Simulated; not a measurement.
# O3As3Ca3, PBE: a self-consistent calculation at fixed positions

Program: an electronic-structure code (development build), plane waves with its own PAW datasets. The cell is a known structure type with other elements put in, at an estimated volume. It was generated, and needn't be a real material.

## Input

Lengths are in Å, energies in eV and positions fractional. Keys for the starting density, mixing and convergence are left out.

```yaml
crystal:
  lattice:
    - [3.530621, 6.115213, 0.0]
    - [-3.530621, 6.115213, 0.0]
    - [0.0, 0.0, 4.135368]
  atoms:
    - { symbol: O, position: [0.58365, 0.41635, 0.5] }
    - { symbol: O, position: [0.41635, 0.0, 0.5] }
    - { symbol: O, position: [0.0, 0.58365, 0.5] }
    - { symbol: As, position: [0.0, 0.0, 0.5] }
    - { symbol: As, position: [0.33333, 0.33334, 0.0] }
    - { symbol: As, position: [0.66667, 0.66666, 0.0] }
    - { symbol: Ca, position: [0.24098, 0.75902, 0.0] }
    - { symbol: Ca, position: [0.75902, 0.0, 0.0] }
    - { symbol: Ca, position: [0.0, 0.24098, 0.0] }
kpoints:
  mp_grid: { grid: [3, 3, 4], shift: [0.0, 0.0, 0.0] }
magnetization:
  spin_polarized: false
scf:
  occupations: { method: fermi_dirac }
  lower_state_search: "off"
hamiltonian:
  pseudopotentials: { kind: paw }
  xc: pbe
basis:
  ecutwfc: 420
```

## Result

- Free energy: -21712.7729 eV per cell, -2412.5303 eV per atom (its zero depends on the PAW datasets)
- Energy extrapolated to zero smearing: -21712.5958 eV per cell
- Valence electrons: 93
- k-points at the start of the run: 9
- Spin: not polarised

Electrons near each atom are the smooth valence density's integral over a sphere (radii in Å: O 0.95, As 1.40, Ca 1.40). The spheres may overlap, only waves up to 11 Å⁻¹ are summed, and the values aren't ionic charges.

| Atom | Electrons |
|---|---|
| O 1 | 5.26 |
| O 2 | 5.26 |
| O 3 | 5.26 |
| As 4 | 14.30 |
| As 5 | 13.66 |
| As 6 | 13.66 |
| Ca 7 | 8.68 |
| Ca 8 | 8.68 |
| Ca 9 | 8.68 |

Long-wave Fourier components of the smooth valence density, as its integral over the cell times exp(-iG·r), in electrons:

| h k l | d, Å | Re | Im |
|---|---|---|---|
| 0 1 0 | 6.115 | 5.23 | 0.00 |
| 1 0 0 | 6.115 | 5.23 | 0.00 |
| 1 1 0 | 6.115 | 5.23 | 0.00 |
| 0 0 1 | 4.135 | 17.1 | 0.00 |
| 1 -1 0 | 3.531 | 21.6 | 2.86 |
| 1 2 0 | 3.531 | 21.6 | 2.86 |
| 2 1 0 | 3.531 | 21.6 | -2.86 |
| 0 1 1 | 3.426 | -11.4 | 0.00 |
| 0 1 -1 | 3.426 | -11.4 | 0.00 |
| 1 0 1 | 3.426 | -11.4 | 0.00 |
| 1 0 -1 | 3.426 | -11.4 | 0.00 |
| 1 1 1 | 3.426 | -11.4 | 0.00 |
| 1 1 -1 | 3.426 | -11.4 | 0.00 |
| 0 2 0 | 3.058 | 3.67 | 0.00 |

This state isn't known to be the ground state.
